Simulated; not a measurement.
# CeNi2Au2, PBE: a self-consistent calculation at fixed positions

Program: an electronic-structure code (development build), plane waves with its own PAW datasets. The cell is a known structure type with other elements put in, at an estimated volume. It was generated, and needn't be a real material.

## Input

Lengths are in Å, energies in eV and positions fractional. Keys for the starting density, mixing and convergence are left out.

```yaml
crystal:
  lattice:
    - [0.0, 4.074768, 0.0]
    - [4.074768, 0.0, 0.0]
    - [2.037384, 2.037384, -4.881668]
  atoms:
    - { symbol: Ce, position: [0.0, 0.0, 0.0] }
    - { symbol: Ni, position: [0.75, 0.25, 0.5] }
    - { symbol: Ni, position: [0.25, 0.75, 0.5] }
    - { symbol: Au, position: [0.368, 0.368, 0.264] }
    - { symbol: Au, position: [0.632, 0.632, 0.736] }
kpoints:
  mp_grid: { grid: [5, 5, 4], shift: [0.0, 0.0, 0.0] }
magnetization:
  spin_polarized: false
scf:
  occupations: { method: gaussian, width: 0.0157 }
  lower_state_search: "off"
hamiltonian:
  pseudopotentials: { kind: paw }
  xc: pbe
basis:
  ecutwfc: 420
```

## Result

- Free energy: -44553.2865 eV per cell, -8910.6573 eV per atom (its zero depends on the PAW datasets)
- Energy extrapolated to zero smearing: -44553.2859 eV per cell
- Valence electrons: 86
- k-points at the start of the run: 33
- Spin: not polarised

Electrons near each atom are the smooth valence density's integral over a sphere (radii in Å: Ce 1.40, Ni 1.38, Au 1.40). The spheres may overlap, only waves up to 11 Å⁻¹ are summed, and the values aren't ionic charges.

| Atom | Electrons |
|---|---|
| Ce 1 | 9.35 |
| Ni 2 | 18.18 |
| Ni 3 | 18.18 |
| Au 4 | 18.31 |
| Au 5 | 18.31 |

Long-wave Fourier components of the smooth valence density, as its integral over the cell times exp(-iG·r), in electrons:

| h k l | d, Å | Re | Im |
|---|---|---|---|
| 0 0 1 | 4.882 | -26.8 | 0.00 |
| 0 1 0 | 3.760 | -12.4 | 0.00 |
| 0 1 1 | 3.760 | -12.4 | 0.00 |
| 1 0 0 | 3.760 | -12.4 | 0.00 |
| 1 0 1 | 3.760 | -12.4 | 0.00 |
| 1 1 1 | 2.881 | 0.03 | 0.00 |
| 0 1 2 | 2.543 | 18.9 | 0.00 |
| 0 1 -1 | 2.543 | 18.9 | 0.00 |
| 1 0 2 | 2.543 | 18.9 | 0.00 |
| 1 0 -1 | 2.543 | 18.9 | 0.00 |
| 1 1 0 | 2.481 | 25.9 | 0.00 |
| 1 1 2 | 2.481 | 25.9 | 0.00 |
| 1 -1 1 | 2.481 | 25.9 | 0.00 |
| 1 -1 -1 | 2.481 | 25.9 | 0.00 |

This state isn't known to be the ground state.
